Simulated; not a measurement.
# AsICa2La2Au2Ge2, r2SCAN: a self-consistent calculation at fixed positions

Program: an electronic-structure code (development build), plane waves with its own PAW datasets. The cell is a stack of two films. It was generated, and needn't be a real material.

## Input

Lengths are in Å, energies in eV and positions fractional. Keys for the starting density, mixing and convergence are left out.

```yaml
crystal:
  lattice:
    - [10.393264, 0.056031, -0.072598]
    - [-0.023932, -4.472692, 0.139218]
    - [-0.042928, -0.192752, 6.214962]
  atoms:
    - { symbol: As, position: [0.233363, 0.502809, 0.209744] }
    - { symbol: I, position: [0.739591, 0.487426, 0.231509] }
    - { symbol: Ca, position: [0.456913, 0.48512, 0.15884] }
    - { symbol: Ca, position: [0.003708, 0.47384, 0.256235] }
    - { symbol: La, position: [0.399436, 0.972082, 0.5518] }
    - { symbol: La, position: [0.899458, 0.976748, 0.559995] }
    - { symbol: Au, position: [0.640757, 0.478487, 0.70375] }
    - { symbol: Au, position: [0.144463, 0.976002, 0.888447] }
    - { symbol: Ge, position: [0.180879, 0.499299, 0.702989] }
    - { symbol: Ge, position: [0.661215, 0.959403, 0.884206] }
kpoints:
  mp_grid: { grid: [2, 4, 3], shift: [0.0, 0.0, 0.0] }
magnetization:
  spin_polarized: false
scf:
  occupations: { method: fermi_dirac }
  lower_state_search: "off"
hamiltonian:
  pseudopotentials: { kind: paw }
  xc: r2scan
basis:
  ecutwfc: 500
```

## Result

- Free energy: -63499.2297 eV per cell, -6349.9230 eV per atom (its zero depends on the PAW datasets)
- Energy extrapolated to zero smearing: -63499.1238 eV per cell
- Valence electrons: 140
- k-points at the start of the run: 14
- Spin: not polarised

Electrons near each atom are the smooth valence density's integral over a sphere (radii in Å: As 1.40, I 1.40, Ca 1.40, La 1.40, Au 1.40, Ge 1.40). The spheres may overlap, only waves up to 11 Å⁻¹ are summed, and the values aren't ionic charges.

| Atom | Electrons |
|---|---|
| As 1 | 14.29 |
| I 2 | 15.21 |
| Ca 3 | 8.68 |
| Ca 4 | 8.75 |
| La 5 | 8.11 |
| La 6 | 8.19 |
| Au 7 | 17.93 |
| Au 8 | 17.87 |
| Ge 9 | 12.84 |
| Ge 10 | 12.93 |

Long-wave Fourier components of the smooth valence density, as its integral over the cell times exp(-iG·r), in electrons:

| h k l | d, Å | Re | Im |
|---|---|---|---|
| 1 0 0 | 10.392 | -0.97 | -2.05 |
| 0 0 1 | 6.205 | 7.62 | 10.1 |
| 1 0 -1 | 5.360 | 1.09 | -0.53 |
| 1 0 1 | 5.297 | -0.90 | -9.46 |
| 2 0 0 | 5.196 | -27.9 | -38.2 |
| 0 1 0 | 4.466 | -27.5 | 2.51 |
| 1 -1 0 | 4.118 | 5.03 | -1.96 |
| 1 1 0 | 4.088 | 8.82 | -0.98 |
| 2 0 -1 | 4.010 | -40.2 | -18.9 |
| 2 0 1 | 3.958 | 24.0 | -22.8 |
| 0 1 1 | 3.736 | 3.75 | 33.2 |
| 1 -1 -1 | 3.535 | 1.59 | -6.27 |
| 0 1 -1 | 3.523 | 12.3 | -27.6 |
| 1 1 1 | 3.498 | 4.54 | 8.12 |

This state isn't known to be the ground state.
